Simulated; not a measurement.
# AgTlNa2O2, PBE: a self-consistent calculation at fixed positions

Program: an electronic-structure code (development build), plane waves with its own PAW datasets. The cell is a known structure type with other elements put in, at an estimated volume. It was generated, and needn't be a real material.

## Input

Lengths are in Å, energies in eV and positions fractional. Keys for the starting density, mixing and convergence are left out.

```yaml
crystal:
  lattice:
    - [0.0, 4.300256, 0.0]
    - [4.300256, 0.0, 0.0]
    - [2.150128, 2.150128, -5.411842]
  atoms:
    - { symbol: Ag, position: [0.0, 0.0, 0.0] }
    - { symbol: Tl, position: [0.581, 0.581, 0.838] }
    - { symbol: Na, position: [0.266, 0.766, 0.468] }
    - { symbol: Na, position: [0.766, 0.266, 0.468] }
    - { symbol: O, position: [0.833, 0.833, 0.334] }
    - { symbol: O, position: [0.159, 0.159, 0.682] }
kpoints:
  mp_grid: { grid: [5, 5, 4], shift: [0.0, 0.0, 0.5] }
magnetization:
  spin_polarized: false
scf:
  occupations: { method: fermi_dirac, width: 0.0277 }
  lower_state_search: "off"
hamiltonian:
  pseudopotentials: { kind: paw }
  xc: pbe
basis:
  ecutwfc: 420
```

## Result

- Free energy: -23140.5460 eV per cell, -3856.7577 eV per atom (its zero depends on the PAW datasets)
- Energy extrapolated to zero smearing: -23140.5460 eV per cell
- Valence electrons: 62
- k-points at the start of the run: 30
- Spin: not polarised

Electrons near each atom are the smooth valence density's integral over a sphere (radii in Å: Ag 1.40, Tl 1.40, Na 1.40, O 0.95). The spheres may overlap, only waves up to 11 Å⁻¹ are summed, and the values aren't ionic charges.

| Atom | Electrons |
|---|---|
| Ag 1 | 19.21 |
| Tl 2 | 11.23 |
| Na 3 | 8.51 |
| Na 4 | 8.51 |
| O 5 | 5.74 |
| O 6 | 5.77 |

Long-wave Fourier components of the smooth valence density, as its integral over the cell times exp(-iG·r), in electrons:

| h k l | d, Å | Re | Im |
|---|---|---|---|
| 0 0 1 | 5.412 | 1.14 | 5.93 |
| 0 1 0 | 3.996 | 12.6 | 4.48 |
| 0 1 1 | 3.996 | 12.6 | -4.48 |
| 1 0 0 | 3.996 | 12.6 | 4.48 |
| 1 0 1 | 3.996 | 12.6 | -4.48 |
| 1 1 1 | 3.041 | 15.4 | 0.00 |
| 1 -1 0 | 3.041 | 15.4 | 0.00 |
| 0 1 2 | 2.764 | 2.95 | -5.68 |
| 0 1 -1 | 2.764 | 2.95 | 5.68 |
| 1 0 2 | 2.764 | 2.95 | -5.68 |
| 1 0 -1 | 2.764 | 2.95 | 5.68 |
| 0 0 2 | 2.706 | 16.0 | 11.0 |
| 1 1 0 | 2.651 | 23.0 | -7.81 |
| 1 1 2 | 2.651 | 23.0 | 7.81 |

This state isn't known to be the ground state.
